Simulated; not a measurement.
# Ce2Cr2O8, revPBE: a self-consistent calculation at fixed positions

Program: an electronic-structure code (development build), plane waves with its own PAW datasets. The cell is a known structure type with other elements put in, at an estimated volume. It was generated, and needn't be a real material.

## Input

Lengths are in Å, energies in eV and positions fractional. Keys for the starting density, mixing and convergence are left out.

```yaml
crystal:
  lattice:
    - [-3.605993, 3.605993, 3.160174]
    - [3.605993, -3.605993, 3.160174]
    - [3.605993, 3.605993, -3.160174]
  atoms:
    - { symbol: Ce, position: [0.0, 0.0, 0.0] }
    - { symbol: Ce, position: [0.75, 0.25, 0.5] }
    - { symbol: Cr, position: [0.5, 0.5, 0.0] }
    - { symbol: Cr, position: [0.25, 0.75, 0.5] }
    - { symbol: O, position: [0.514, 0.332, 0.182] }
    - { symbol: O, position: [0.082, 0.4, 0.318] }
    - { symbol: O, position: [0.15, 0.332, 0.818] }
    - { symbol: O, position: [0.082, 0.764, 0.682] }
    - { symbol: O, position: [0.236, 0.918, 0.318] }
    - { symbol: O, position: [0.668, 0.486, 0.818] }
    - { symbol: O, position: [0.6, 0.918, 0.682] }
    - { symbol: O, position: [0.668, 0.85, 0.182] }
kpoints:
  mp_grid: { grid: [4, 4, 4], shift: [0.0, 0.0, 0.0] }
magnetization:
  spin_polarized: false
scf:
  occupations: { method: fermi_dirac }
  lower_state_search: "off"
hamiltonian:
  pseudopotentials: { kind: paw }
  xc: revpbe
basis:
  ecutwfc: 420
```

## Result

- Free energy: -24488.1159 eV per cell, -2040.6763 eV per atom (its zero depends on the PAW datasets)
- Energy extrapolated to zero smearing: -24487.8607 eV per cell
- Valence electrons: 100
- k-points at the start of the run: 13
- Spin: not polarised

Electrons near each atom are the smooth valence density's integral over a sphere (radii in Å: Ce 1.40, Cr 1.40, O 0.95). The spheres may overlap, only waves up to 11 Å⁻¹ are summed, and the values aren't ionic charges.

| Atom | Electrons |
|---|---|
| Ce 1 | 9.38 |
| Ce 2 | 9.38 |
| Cr 3 | 16.30 |
| Cr 4 | 16.30 |
| O 5 | 5.75 |
| O 6 | 5.75 |
| O 7 | 5.75 |
| O 8 | 5.75 |
| O 9 | 5.75 |
| O 10 | 5.75 |
| O 11 | 5.75 |
| O 12 | 5.75 |

Long-wave Fourier components of the smooth valence density, as its integral over the cell times exp(-iG·r), in electrons:

| h k l | d, Å | Re | Im |
|---|---|---|---|
| 0 1 0 | 4.753 | -5.69 | 5.69 |
| 0 1 -1 | 4.753 | -5.69 | -5.69 |
| 1 0 0 | 4.753 | -5.69 | -5.69 |
| 1 0 -1 | 4.753 | -5.69 | 5.69 |
| 1 -1 1 | 3.606 | 39.1 | 0.00 |
| 1 -1 -1 | 3.606 | 39.1 | 0.00 |
| 0 1 1 | 2.873 | -11.8 | -11.8 |
| 0 1 -2 | 2.873 | -11.8 | 11.8 |
| 1 0 1 | 2.873 | -11.8 | 11.8 |
| 1 0 -2 | 2.873 | -11.8 | -11.8 |
| 1 -2 0 | 2.873 | -11.8 | 11.8 |
| 1 -2 1 | 2.873 | -11.8 | -11.8 |
| 2 -1 0 | 2.873 | -11.8 | 11.8 |
| 2 -1 -1 | 2.873 | -11.8 | -11.8 |

This state isn't known to be the ground state.
